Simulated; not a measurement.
# OH2, r2SCAN: a self-consistent calculation at fixed positions

Program: an electronic-structure code (development build), plane waves with its own PAW datasets. The system is an isolated atom, molecule or cluster in a periodic box.

## Input

Lengths are in Å, energies in eV and positions fractional. Keys for the starting density, mixing and convergence are left out.

```yaml
crystal:
  lattice:
    - [12.885588, 0.0, 0.0]
    - [0.0, 12.549348, 0.0]
    - [0.0, 0.0, 12.640471]
  atoms:
    - { symbol: O, position: [0.532685857, 0.529618684, 0.520930547] }
    - { symbol: H, position: [0.457556975, 0.530183524, 0.533570325] }
    - { symbol: H, position: [0.542443025, 0.469816476, 0.466429675] }
kpoints:
  mp_grid: { grid: [1, 1, 1], shift: [0.0, 0.0, 0.0] }
magnetization:
  spin_polarized: false
scf:
  occupations: { method: fermi_dirac }
  lower_state_search: "off"
hamiltonian:
  pseudopotentials: { kind: paw }
  xc: r2scan
basis:
  ecutwfc: 500
```

## Result

- Free energy: -600.2614 eV per cell, -200.0871 eV per atom (its zero depends on the PAW datasets)
- Energy extrapolated to zero smearing: -600.2614 eV per cell
- Valence electrons: 8
- k-points at the start of the run: 1
- Spin: not polarised

Electrons near each atom are the smooth valence density's integral over a sphere (radii in Å: O 0.95, H 0.66). The spheres may overlap, only waves up to 11 Å⁻¹ are summed, and the values aren't ionic charges.

| Atom | Electrons |
|---|---|
| O 1 | 5.91 |
| H 2 | 1.02 |
| H 3 | 0.91 |

Long-wave Fourier components of the smooth valence density, as its integral over the cell times exp(-iG·r), in electrons:

| h k l | d, Å | Re | Im |
|---|---|---|---|
| 1 0 0 | 12.886 | -7.66 | 1.32 |
| 0 0 1 | 12.640 | -7.73 | 0.85 |
| 0 1 0 | 12.549 | -7.68 | 1.20 |
| 1 0 1 | 9.024 | 7.29 | -2.09 |
| 1 0 -1 | 9.024 | 7.52 | -0.47 |
| 1 1 0 | 8.990 | 7.17 | -2.42 |
| 1 -1 0 | 8.990 | 7.54 | -0.12 |
| 0 1 1 | 8.906 | 7.25 | -1.98 |
| 0 1 -1 | 8.906 | 7.61 | -0.34 |
| 1 1 1 | 7.326 | -6.65 | 3.09 |
| 1 1 -1 | 7.326 | -7.21 | 1.59 |
| 1 -1 1 | 7.326 | -7.35 | 0.93 |
| 1 -1 -1 | 7.326 | -7.23 | -0.69 |
| 2 0 0 | 6.443 | 6.70 | -2.43 |

This state isn't known to be the ground state.
